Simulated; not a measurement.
# ZnAs2Br4, PBE: a self-consistent calculation at fixed positions

Program: an electronic-structure code (development build), plane waves with its own PAW datasets. The cell is a known structure type with other elements put in, then strained and with its atoms displaced. It was generated, and needn't be a real material.

## Input

Lengths are in Å, energies in eV and positions fractional. Keys for the starting density, mixing and convergence are left out.

```yaml
crystal:
  lattice:
    - [2.707689, 4.719182, 0.009866]
    - [-2.706148, 4.718293, 0.010389]
    - [-2.707499, 1.591199, 8.756047]
  atoms:
    - { symbol: Zn, position: [0.000118, 0.00287, 0.000956] }
    - { symbol: As, position: [0.088331, 0.823346, 0.266667] }
    - { symbol: As, position: [0.918839, 0.175505, 0.735996] }
    - { symbol: Br, position: [0.401659, 0.21486, 0.166632] }
    - { symbol: Br, position: [0.619981, 0.768606, 0.839954] }
    - { symbol: Br, position: [0.230966, 0.569167, 0.624602] }
    - { symbol: Br, position: [0.787103, 0.423964, 0.366693] }
kpoints:
  mp_grid: { grid: [4, 4, 2], shift: [0.0, 0.5, 0.0] }
magnetization:
  spin_polarized: false
scf:
  occupations: { method: gaussian, width: 0.0168 }
  lower_state_search: "off"
hamiltonian:
  pseudopotentials: { kind: paw }
  xc: pbe
basis:
  ecutwfc: 420
```

## Result

- Free energy: -24162.5505 eV per cell, -3451.7929 eV per atom (its zero depends on the PAW datasets)
- Energy extrapolated to zero smearing: -24162.5505 eV per cell
- Valence electrons: 70
- k-points at the start of the run: 16
- Spin: not polarised

Electrons near each atom are the smooth valence density's integral over a sphere (radii in Å: Zn 1.40, As 1.40, Br 1.40). The spheres may overlap, only waves up to 11 Å⁻¹ are summed, and the values aren't ionic charges.

| Atom | Electrons |
|---|---|
| Zn 1 | 11.27 |
| As 2 | 13.48 |
| As 3 | 13.48 |
| Br 4 | 5.88 |
| Br 5 | 5.87 |
| Br 6 | 5.89 |
| Br 7 | 5.89 |

Long-wave Fourier components of the smooth valence density, as its integral over the cell times exp(-iG·r), in electrons:

| h k l | d, Å | Re | Im |
|---|---|---|---|
| 0 0 1 | 8.752 | 6.43 | -0.42 |
| 1 1 0 | 4.641 | 25.9 | -0.56 |
| 1 0 0 | 4.625 | 25.3 | -0.07 |
| 0 1 1 | 4.624 | 26.3 | -0.42 |
| 1 1 1 | 4.447 | 14.3 | -0.54 |
| 1 0 -1 | 4.420 | 13.6 | 0.50 |
| 0 1 0 | 4.418 | 13.8 | -0.24 |
| 0 0 2 | 4.376 | -18.2 | 0.41 |
| 1 1 -1 | 3.824 | -8.18 | -0.26 |
| 1 0 1 | 3.823 | -6.63 | 0.89 |
| 0 1 2 | 3.823 | -8.13 | 0.11 |
| 1 1 2 | 3.517 | 2.60 | 0.18 |
| 1 0 -2 | 3.497 | 2.31 | -0.75 |
| 0 1 -1 | 3.496 | 2.33 | 0.11 |

This state isn't known to be the ground state.
